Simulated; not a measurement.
# Ba6N4Ge4, r2SCAN: a self-consistent calculation at fixed positions

Program: an electronic-structure code (development build), plane waves with its own PAW datasets. The cell is a slab in vacuum. It was generated, and needn't be a real material.

## Input

Lengths are in Å, energies in eV and positions fractional. Keys for the starting density, mixing and convergence are left out.

```yaml
crystal:
  lattice:
    - [9.602609, 0.0, 0.0]
    - [4.034015, 9.331698, 0.0]
    - [0.0, 0.0, 16.485858]
  atoms:
    - { symbol: Ba, position: [0.038177, 0.836853, 0.064781] }
    - { symbol: Ba, position: [0.978548, 0.172816, 0.193322] }
    - { symbol: "N", position: [0.074737, 0.317354, 0.067853] }
    - { symbol: "N", position: [0.928372, 0.66306, 0.188481] }
    - { symbol: "N", position: [0.187251, 0.98789, 0.065257] }
    - { symbol: "N", position: [0.825614, 0.98979, 0.195687] }
    - { symbol: Ge, position: [0.238798, 0.164019, 0.061742] }
    - { symbol: Ge, position: [0.747606, 0.864609, 0.194422] }
    - { symbol: Ge, position: [0.40696, 0.551576, 0.059547] }
    - { symbol: Ge, position: [0.582999, 0.425444, 0.185176] }
    - { symbol: Ba, position: [0.596265, 0.149024, 0.068466] }
    - { symbol: Ba, position: [0.375397, 0.867583, 0.17588] }
    - { symbol: Ba, position: [0.820128, 0.566494, 0.075558] }
    - { symbol: Ba, position: [0.168986, 0.457554, 0.201473] }
kpoints:
  mp_grid: { grid: [2, 2, 1], shift: [0.0, 0.0, 0.0] }
magnetization:
  spin_polarized: false
scf:
  occupations: { method: methfessel_paxton, width: 0.0697 }
  lower_state_search: "off"
hamiltonian:
  pseudopotentials: { kind: paw }
  xc: r2scan
basis:
  ecutwfc: 500
```

## Result

- Free energy: -54537.8569 eV per cell, -3895.5612 eV per atom (its zero depends on the PAW datasets)
- Energy extrapolated to zero smearing: -54537.8588 eV per cell
- Valence electrons: 136
- k-points at the start of the run: 4
- Spin: not polarised

Electrons near each atom are the smooth valence density's integral over a sphere (radii in Å: Ba 1.40, N 1.02, Ge 1.40). The spheres may overlap, only waves up to 11 Å⁻¹ are summed, and the values aren't ionic charges.

| Atom | Electrons |
|---|---|
| Ba 1 | 7.39 |
| Ba 2 | 7.36 |
| N 3 | 4.84 |
| N 4 | 4.69 |
| N 5 | 4.71 |
| N 6 | 4.83 |
| Ge 7 | 13.54 |
| Ge 8 | 13.49 |
| Ge 9 | 12.64 |
| Ge 10 | 12.67 |
| Ba 11 | 7.33 |
| Ba 12 | 7.39 |
| Ba 13 | 7.39 |
| Ba 14 | 7.40 |

Long-wave Fourier components of the smooth valence density, as its integral over the cell times exp(-iG·r), in electrons:

| h k l | d, Å | Re | Im |
|---|---|---|---|
| 0 0 1 | 16.486 | 85.0 | -88.1 |
| 0 1 0 | 9.332 | -0.70 | -2.37 |
| 1 0 0 | 8.814 | 2.35 | -2.77 |
| 1 1 0 | 8.246 | 0.29 | 2.96 |
| 0 0 2 | 8.243 | -2.98 | -86.8 |
| 0 1 1 | 8.121 | 0.92 | -4.52 |
| 0 1 -1 | 8.121 | -2.52 | -4.79 |
| 1 0 1 | 7.773 | 7.98 | -14.0 |
| 1 0 -1 | 7.773 | -8.21 | -8.96 |
| 1 1 1 | 7.375 | 6.18 | -1.43 |
| 1 1 -1 | 7.375 | -3.86 | -2.73 |
| 0 1 2 | 6.178 | -2.28 | -7.87 |
| 0 1 -2 | 6.178 | 0.42 | -9.00 |
| 1 0 2 | 6.021 | -4.16 | -25.0 |

This state isn't known to be the ground state.
